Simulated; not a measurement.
# Tm2S4Na2, r2SCAN: a self-consistent calculation at fixed positions

Program: an electronic-structure code (development build), plane waves with its own PAW datasets. The cell is strained, with displaced atoms. It was generated, and needn't be a real material.

## Input

Lengths are in Å, energies in eV and positions fractional. Keys for the starting density, mixing and convergence are left out.

```yaml
crystal:
  lattice:
    - [5.945412, 3.581079, -0.008656]
    - [-1.916036, 3.467166, 0.033449]
    - [-1.984344, 1.181272, 6.60088]
  atoms:
    - { symbol: Tm, position: [0.999456, 0.006476, 0.001033] }
    - { symbol: Tm, position: [0.501748, 0.515532, 0.993517] }
    - { symbol: S, position: [0.129894, 0.610026, 0.769818] }
    - { symbol: S, position: [0.625021, 0.116518, 0.775762] }
    - { symbol: S, position: [0.364644, 0.884824, 0.230941] }
    - { symbol: S, position: [0.876203, 0.389022, 0.228494] }
    - { symbol: Na, position: [0.253104, 0.247983, 0.500114] }
    - { symbol: Na, position: [0.754207, 0.741379, 0.499741] }
kpoints:
  mp_grid: { grid: [3, 5, 3], shift: [0.5, 0.0, 0.5] }
magnetization:
  spin_polarized: false
scf:
  occupations: { method: fermi_dirac }
  lower_state_search: standard
hamiltonian:
  pseudopotentials: { kind: paw }
  xc: r2scan
basis:
  ecutwfc: 500
```

## Result

- Free energy: -32459.5021 eV per cell, -4057.4378 eV per atom (its zero depends on the PAW datasets)
- Energy extrapolated to zero smearing: -32459.1837 eV per cell
- Valence electrons: 88
- k-points at the start of the run: 23
- Spin: not polarised

Electrons near each atom are the smooth valence density's integral over a sphere (radii in Å: Tm 1.40, S 1.32, Na 1.40). The spheres may overlap, only waves up to 11 Å⁻¹ are summed, and the values aren't ionic charges.

| Atom | Electrons |
|---|---|
| Tm 1 | 20.78 |
| Tm 2 | 20.77 |
| S 3 | 5.36 |
| S 4 | 5.40 |
| S 5 | 5.35 |
| S 6 | 5.37 |
| Na 7 | 8.25 |
| Na 8 | 8.23 |

Long-wave Fourier components of the smooth valence density, as its integral over the cell times exp(-iG·r), in electrons:

| h k l | d, Å | Re | Im |
|---|---|---|---|
| 1 0 0 | 6.828 | 0.23 | -0.09 |
| 0 0 1 | 6.582 | 27.8 | 0.67 |
| 1 0 -1 | 5.219 | 0.02 | 1.68 |
| 1 0 1 | 4.370 | -0.19 | -0.78 |
| 0 1 1 | 3.808 | 0.55 | 0.00 |
| 0 1 0 | 3.773 | -0.40 | 0.95 |
| 1 1 0 | 3.433 | 18.8 | -2.59 |
| 2 0 0 | 3.414 | 19.0 | 0.36 |
| 1 -1 -1 | 3.344 | 18.8 | 2.39 |
| 1 1 1 | 3.308 | 34.3 | -1.68 |
| 0 0 2 | 3.291 | 34.8 | 1.34 |
| 2 0 -1 | 3.275 | 34.3 | -1.73 |
| 1 0 -2 | 3.192 | 0.14 | 2.32 |
| 1 -1 0 | 3.185 | 34.2 | 1.27 |

This state isn't known to be the ground state.
